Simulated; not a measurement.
# Ir4Lu4Ge4, r2SCAN: a self-consistent calculation at fixed positions

Program: an electronic-structure code (development build), plane waves with its own PAW datasets. The cell is strained, with displaced atoms. It was generated, and needn't be a real material.

## Input

Lengths are in Å, energies in eV and positions fractional. Keys for the starting density, mixing and convergence are left out.

```yaml
crystal:
  lattice:
    - [6.763568, 0.023479, -0.017317]
    - [0.014765, 4.279324, 0.018207]
    - [-0.019554, 0.032692, 7.679868]
  atoms:
    - { symbol: Ir, position: [0.336862, 0.23311, 0.442103] }
    - { symbol: Ir, position: [0.159602, 0.750768, 0.93799] }
    - { symbol: Ir, position: [0.850219, 0.255656, 0.063462] }
    - { symbol: Ir, position: [0.684819, 0.661724, 0.542194] }
    - { symbol: Lu, position: [0.985652, 0.184511, 0.694744] }
    - { symbol: Lu, position: [0.486146, 0.764512, 0.211594] }
    - { symbol: Lu, position: [0.453047, 0.231514, 0.841072] }
    - { symbol: Lu, position: [0.989491, 0.81462, 0.321319] }
    - { symbol: Ge, position: [0.198181, 0.268212, 0.136295] }
    - { symbol: Ge, position: [0.285111, 0.668852, 0.636412] }
    - { symbol: Ge, position: [0.692135, 0.274175, 0.405055] }
    - { symbol: Ge, position: [0.836598, 0.735096, 0.877084] }
kpoints:
  mp_grid: { grid: [3, 4, 3], shift: [0.5, 0.5, 0.5] }
magnetization:
  spin_polarized: false
scf:
  occupations: { method: gaussian, width: 0.1514 }
  lower_state_search: "off"
hamiltonian:
  pseudopotentials: { kind: paw }
  xc: r2scan
basis:
  ecutwfc: 500
```

## Result

- Free energy: -123988.6969 eV per cell, -10332.3914 eV per atom (its zero depends on the PAW datasets)
- Energy extrapolated to zero smearing: -123988.6682 eV per cell
- Valence electrons: 224
- k-points at the start of the run: 18
- Spin: not polarised

Electrons near each atom are the smooth valence density's integral over a sphere (radii in Å: Ir 1.40, Lu 1.40, Ge 1.40). The spheres may overlap, only waves up to 11 Å⁻¹ are summed, and the values aren't ionic charges.

| Atom | Electrons |
|---|---|
| Ir 1 | 16.15 |
| Ir 2 | 16.29 |
| Ir 3 | 16.06 |
| Ir 4 | 16.48 |
| Lu 5 | 23.01 |
| Lu 6 | 22.90 |
| Lu 7 | 22.87 |
| Lu 8 | 22.98 |
| Ge 9 | 13.43 |
| Ge 10 | 13.31 |
| Ge 11 | 14.23 |
| Ge 12 | 13.52 |

Long-wave Fourier components of the smooth valence density, as its integral over the cell times exp(-iG·r), in electrons:

| h k l | d, Å | Re | Im |
|---|---|---|---|
| 0 0 1 | 7.680 | -2.13 | -1.96 |
| 1 0 0 | 6.763 | 7.55 | -6.34 |
| 1 0 -1 | 5.089 | 2.74 | -15.5 |
| 1 0 1 | 5.063 | 9.87 | -1.50 |
| 0 1 0 | 4.279 | 4.77 | -3.09 |
| 0 0 2 | 3.840 | -14.3 | 12.7 |
| 0 1 1 | 3.752 | 25.8 | -7.03 |
| 0 1 -1 | 3.724 | -18.5 | 1.45 |
| 1 1 0 | 3.628 | 10.3 | 1.66 |
| 1 -1 0 | 3.605 | 17.0 | -7.52 |
| 2 0 0 | 3.382 | 18.3 | 21.9 |
| 1 0 -2 | 3.347 | 6.02 | 15.6 |
| 1 0 2 | 3.332 | -11.4 | 3.44 |
| 1 1 1 | 3.286 | -13.2 | 6.05 |

This state isn't known to be the ground state.
